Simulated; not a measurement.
# PdCl4Bi2, a composed functional: a self-consistent calculation at fixed positions

Program: an electronic-structure code (development build), plane waves with its own PAW datasets. The cell is a known structure type with other elements put in, at an estimated volume. It was generated, and needn't be a real material.

## Input

Lengths are in Å, energies in eV and positions fractional. Keys for the starting density, mixing and convergence are left out.

```yaml
crystal:
  lattice:
    - [7.266779, 0.0, 0.0]
    - [0.0, 7.266779, 0.0]
    - [0.0, 0.0, 4.344039]
  atoms:
    - { symbol: Pd, position: [0.0, 0.0, 0.0] }
    - { symbol: Cl, position: [0.2278, 0.2278, 0.0] }
    - { symbol: Cl, position: [0.7722, 0.2278, 0.0] }
    - { symbol: Cl, position: [0.7722, 0.7722, 0.0] }
    - { symbol: Cl, position: [0.2278, 0.7722, 0.0] }
    - { symbol: Bi, position: [0.0, 0.5, 0.5] }
    - { symbol: Bi, position: [0.5, 0.0, 0.5] }
kpoints:
  mp_grid: { grid: [2, 2, 3], shift: [0, 0, 0] }
magnetization:
  spin_polarized: false
scf:
  occupations: { method: fermi_dirac }
hamiltonian:
  pseudopotentials: { kind: paw }
  xc: { exchange: pbesol, correlation: pbesol, exx: { coeff: 0.159 } }
basis:
  ecutwfc: 420
```

## Result

The hybrid ran on the mesh above. Its free energy and density were then corrected to a 3×3×4 mesh, by adding the change that a PBEsol run showed between the two meshes.

- Free energy: -35717.6708 eV per cell, -5102.5244 eV per atom (its zero depends on the PAW datasets)
- Valence electrons: 76
- k-points at the start of the run: 6
- Spin: not polarised

Electrons near each atom are the smooth valence density's integral over a sphere (radii in Å: Pd 1.40, Cl 1.28, Bi 1.40). The spheres may overlap, only waves up to 11 Å⁻¹ are summed, and the values aren't ionic charges.

| Atom | Electrons |
|---|---|
| Pd 1 | 17.35 |
| Cl 2 | 6.14 |
| Cl 3 | 6.14 |
| Cl 4 | 6.14 |
| Cl 5 | 6.14 |
| Bi 6 | 12.48 |
| Bi 7 | 12.48 |

Long-wave Fourier components of the smooth valence density, as its integral over the cell times exp(-iG·r), in electrons:

| h k l | d, Å | Re | Im |
|---|---|---|---|
| 0 1 0 | 7.267 | 20.0 | 0.00 |
| 1 0 0 | 7.267 | 20.0 | 0.00 |
| 1 1 0 | 5.138 | -7.33 | 0.00 |
| 1 -1 0 | 5.138 | -7.33 | 0.00 |
| 0 0 1 | 4.344 | 13.3 | 0.00 |
| 0 1 1 | 3.729 | 15.8 | 0.00 |
| 0 1 -1 | 3.729 | 15.8 | 0.00 |
| 1 0 1 | 3.729 | 15.8 | 0.00 |
| 1 0 -1 | 3.729 | 15.8 | 0.00 |
| 0 2 0 | 3.633 | 15.0 | 0.00 |
| 2 0 0 | 3.633 | 15.0 | 0.00 |
| 1 1 1 | 3.317 | 29.9 | 0.00 |
| 1 1 -1 | 3.317 | 29.9 | 0.00 |
| 1 -1 1 | 3.317 | 29.9 | 0.00 |

This state isn't known to be the ground state.
